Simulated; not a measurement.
# Ba3P3Na3, PBE: a self-consistent calculation at fixed positions

Program: an electronic-structure code (development build), plane waves with its own PAW datasets. The cell matches entry 8104015 of the Crystallography Open Database, at 1.025 times its volume per atom.

## Input

Lengths are in Å, energies in eV and positions fractional. Keys for the starting density, mixing and convergence are left out.

```yaml
crystal:
  lattice:
    - [4.002488, 6.93251, 0.0]
    - [-4.002488, 6.93251, 0.0]
    - [0.0, 0.0, 4.714265]
  atoms:
    - { symbol: Ba, position: [0.58525, 0.41475, 0.5] }
    - { symbol: Ba, position: [0.41475, 0.0, 0.5] }
    - { symbol: Ba, position: [0.0, 0.58525, 0.5] }
    - { symbol: P, position: [0.33333, 0.33334, 0.0] }
    - { symbol: P, position: [0.66667, 0.66666, 0.0] }
    - { symbol: Na, position: [0.238, 0.762, 0.0] }
    - { symbol: Na, position: [0.762, 0.0, 0.0] }
    - { symbol: Na, position: [0.0, 0.238, 0.0] }
    - { symbol: P, position: [0.0, 0.0, 0.5] }
kpoints:
  mp_grid: { grid: [3, 3, 4], shift: [0.0, 0.0, 0.5] }
magnetization:
  spin_polarized: false
scf:
  occupations: { method: fermi_dirac }
  lower_state_search: "off"
hamiltonian:
  pseudopotentials: { kind: paw }
  xc: pbe
basis:
  ecutwfc: 420
```

## Result

- Free energy: -24582.2089 eV per cell, -2731.3565 eV per atom (its zero depends on the PAW datasets)
- Energy extrapolated to zero smearing: -24582.2087 eV per cell
- Valence electrons: 72
- k-points at the start of the run: 6
- Spin: not polarised

Electrons near each atom are the smooth valence density's integral over a sphere (radii in Å: Ba 1.40, P 1.39, Na 1.40). The spheres may overlap, only waves up to 11 Å⁻¹ are summed, and the values aren't ionic charges.

| Atom | Electrons |
|---|---|
| Ba 1 | 7.37 |
| Ba 2 | 7.37 |
| Ba 3 | 7.37 |
| P 4 | 4.33 |
| P 5 | 4.33 |
| Na 6 | 8.30 |
| Na 7 | 8.30 |
| Na 8 | 8.30 |
| P 9 | 4.31 |

Long-wave Fourier components of the smooth valence density, as its integral over the cell times exp(-iG·r), in electrons:

| h k l | d, Å | Re | Im |
|---|---|---|---|
| 0 1 0 | 6.933 | 3.85 | 0.00 |
| 1 0 0 | 6.933 | 3.85 | 0.00 |
| 1 1 0 | 6.933 | 3.85 | 0.00 |
| 0 0 1 | 4.714 | 8.39 | 0.00 |
| 1 2 0 | 4.003 | -3.39 | 3.67 |
| 1 -1 0 | 4.003 | -3.39 | 3.67 |
| 2 1 0 | 4.003 | -3.39 | -3.67 |
| 0 1 1 | 3.898 | 6.14 | 0.00 |
| 0 1 -1 | 3.898 | 6.14 | 0.00 |
| 1 0 1 | 3.898 | 6.14 | 0.00 |
| 1 0 -1 | 3.898 | 6.14 | 0.00 |
| 1 1 1 | 3.898 | 6.14 | 0.00 |
| 1 1 -1 | 3.898 | 6.14 | 0.00 |
| 0 2 0 | 3.466 | 1.64 | 0.00 |

This state isn't known to be the ground state.
